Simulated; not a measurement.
# Ge2Zr2O8, PBE with spin-orbit coupling: a self-consistent calculation at fixed positions

Program: an electronic-structure code (development build), plane waves with its own PAW datasets. The cell is a known structure type with other elements put in, at an estimated volume. It was generated, and needn't be a real material.

## Input

Lengths are in Å, energies in eV and positions fractional. Keys for the starting density, mixing and convergence are left out.

```yaml
crystal:
  lattice:
    - [0.0, 4.84863, 0.0]
    - [4.84863, 0.0, 0.0]
    - [2.424315, 2.424315, -5.234068]
  atoms:
    - { symbol: Ge, position: [0.0, 0.0, 0.0] }
    - { symbol: Ge, position: [0.75, 0.25, 0.5] }
    - { symbol: Zr, position: [0.5, 0.5, 0.0] }
    - { symbol: Zr, position: [0.25, 0.75, 0.5] }
    - { symbol: O, position: [0.257, 0.3509, 0.8338] }
    - { symbol: O, position: [0.1009, 0.1592, 0.3338] }
    - { symbol: O, position: [0.9092, 0.8153, 0.8338] }
    - { symbol: O, position: [0.5653, 0.507, 0.3338] }
    - { symbol: O, position: [0.493, 0.8991, 0.6662] }
    - { symbol: O, position: [0.6491, 0.0908, 0.1662] }
    - { symbol: O, position: [0.8408, 0.4347, 0.6662] }
    - { symbol: O, position: [0.1847, 0.743, 0.1662] }
kpoints:
  mp_grid: { grid: [4, 4, 4], shift: [0.0, 0.0, 0.0] }
magnetization:
  noncollinear: true
  spin_orbit: true
scf:
  occupations: { method: fermi_dirac }
hamiltonian:
  pseudopotentials: { kind: paw_fr }
  xc: pbe
basis:
  ecutwfc: 420
```

## Result

- Free energy: -21509.2847 eV per cell, -1792.4404 eV per atom (its zero depends on the PAW datasets)
- Energy extrapolated to zero smearing: -21509.2847 eV per cell
- Valence electrons: 100
- k-points at the start of the run: 64 (the crystal's symmetry wasn't imposed)
- Spin: spinor wavefunctions, with every site's spin moment under 0.01 μB

Electrons near each atom are the smooth valence density's integral over a sphere (radii in Å: Ge 1.40, Zr 1.40, O 0.95). The spheres may overlap, only waves up to 11 Å⁻¹ are summed, and the values aren't ionic charges.

| Atom | Electrons |
|---|---|
| Ge 1 | 14.78 |
| Ge 2 | 14.78 |
| Zr 3 | 10.28 |
| Zr 4 | 10.28 |
| O 5 | 5.83 |
| O 6 | 5.83 |
| O 7 | 5.83 |
| O 8 | 5.83 |
| O 9 | 5.83 |
| O 10 | 5.83 |
| O 11 | 5.83 |
| O 12 | 5.83 |

Long-wave Fourier components of the smooth valence density, as its integral over the cell times exp(-iG·r), in electrons:

| h k l | d, Å | Re | Im |
|---|---|---|---|
| 0 1 0 | 4.400 | 3.27 | -3.27 |
| 0 1 1 | 4.400 | 3.27 | 3.27 |
| 1 0 0 | 4.400 | 3.27 | 3.27 |
| 1 0 1 | 4.400 | 3.27 | -3.27 |
| 1 1 0 | 2.868 | 28.6 | 0.00 |
| 1 1 2 | 2.868 | 28.6 | 0.00 |
| 1 -1 1 | 2.868 | 28.6 | 0.00 |
| 1 -1 -1 | 2.868 | 28.6 | 0.00 |
| 0 1 2 | 2.832 | 8.71 | -8.71 |
| 0 1 -1 | 2.832 | 8.71 | 8.71 |
| 1 0 2 | 2.832 | 8.71 | 8.71 |
| 1 0 -1 | 2.832 | 8.71 | -8.71 |
| 0 0 2 | 2.617 | 11.4 | 0.00 |
| 0 2 1 | 2.424 | 1.84 | 0.00 |

This state isn't known to be the ground state.
